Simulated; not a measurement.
# Nb2Sb6, r2SCAN: a self-consistent calculation at fixed positions

Program: an electronic-structure code (development build), plane waves with its own PAW datasets. The cell is a known structure type with other elements put in, at an estimated volume. It was generated, and needn't be a real material.

## Input

Lengths are in Å, energies in eV and positions fractional. Keys for the starting density, mixing and convergence are left out.

```yaml
crystal:
  lattice:
    - [3.22200457, 5.5806698, 0.0]
    - [-3.22200457, 5.5806698, 0.0]
    - [0.0, -3.7204462, 5.92101178]
  atoms:
    - { symbol: Nb, position: [0.1667, 0.1667, 0.5001] }
    - { symbol: Nb, position: [0.8333, 0.8333, 0.4999] }
    - { symbol: Sb, position: [0.422, 0.0785, 0.2415] }
    - { symbol: Sb, position: [0.741, 0.422, 0.2415] }
    - { symbol: Sb, position: [0.0785, 0.741, 0.2415] }
    - { symbol: Sb, position: [0.578, 0.9215, 0.7585] }
    - { symbol: Sb, position: [0.259, 0.578, 0.7585] }
    - { symbol: Sb, position: [0.9215, 0.259, 0.7585] }
kpoints:
  mp_grid: { grid: [4, 4, 3], shift: [0.0, 0.0, 0.0] }
magnetization:
  spin_polarized: false
scf:
  occupations: { method: fermi_dirac, width: 0.0639 }
  lower_state_search: "off"
hamiltonian:
  pseudopotentials: { kind: paw }
  xc: r2scan
basis:
  ecutwfc: 500
```

## Result

- Free energy: -48118.5096 eV per cell, -6014.8137 eV per atom (its zero depends on the PAW datasets)
- Energy extrapolated to zero smearing: -48118.4625 eV per cell
- Valence electrons: 116
- k-points at the start of the run: 26
- Spin: not polarised

Electrons near each atom are the smooth valence density's integral over a sphere (radii in Å: Nb 1.40, Sb 1.40). The spheres may overlap, only waves up to 11 Å⁻¹ are summed, and the values aren't ionic charges.

| Atom | Electrons |
|---|---|
| Nb 1 | 11.70 |
| Nb 2 | 11.70 |
| Sb 3 | 13.14 |
| Sb 4 | 13.14 |
| Sb 5 | 13.14 |
| Sb 6 | 13.14 |
| Sb 7 | 13.14 |
| Sb 8 | 13.14 |

Long-wave Fourier components of the smooth valence density, as its integral over the cell times exp(-iG·r), in electrons:

| h k l | d, Å | Re | Im |
|---|---|---|---|
| 0 0 1 | 5.921 | -17.5 | 0.00 |
| 0 1 0 | 5.324 | 8.95 | 0.00 |
| 1 0 0 | 5.324 | 8.95 | 0.00 |
| 1 1 -1 | 5.324 | 8.96 | 0.00 |
| 0 1 -1 | 4.725 | -11.2 | 0.00 |
| 1 0 -1 | 4.725 | -11.2 | 0.00 |
| 1 1 0 | 4.725 | -11.2 | 0.00 |
| 0 1 1 | 3.475 | -6.87 | 0.00 |
| 1 0 1 | 3.475 | -6.87 | 0.00 |
| 1 1 -2 | 3.475 | -6.88 | 0.00 |
| 1 2 -1 | 3.222 | -13.3 | 0.00 |
| 2 1 -1 | 3.222 | -13.3 | 0.00 |
| 1 -1 0 | 3.222 | -13.3 | 0.00 |
| 1 1 1 | 2.997 | 7.78 | 0.00 |

This state isn't known to be the ground state.
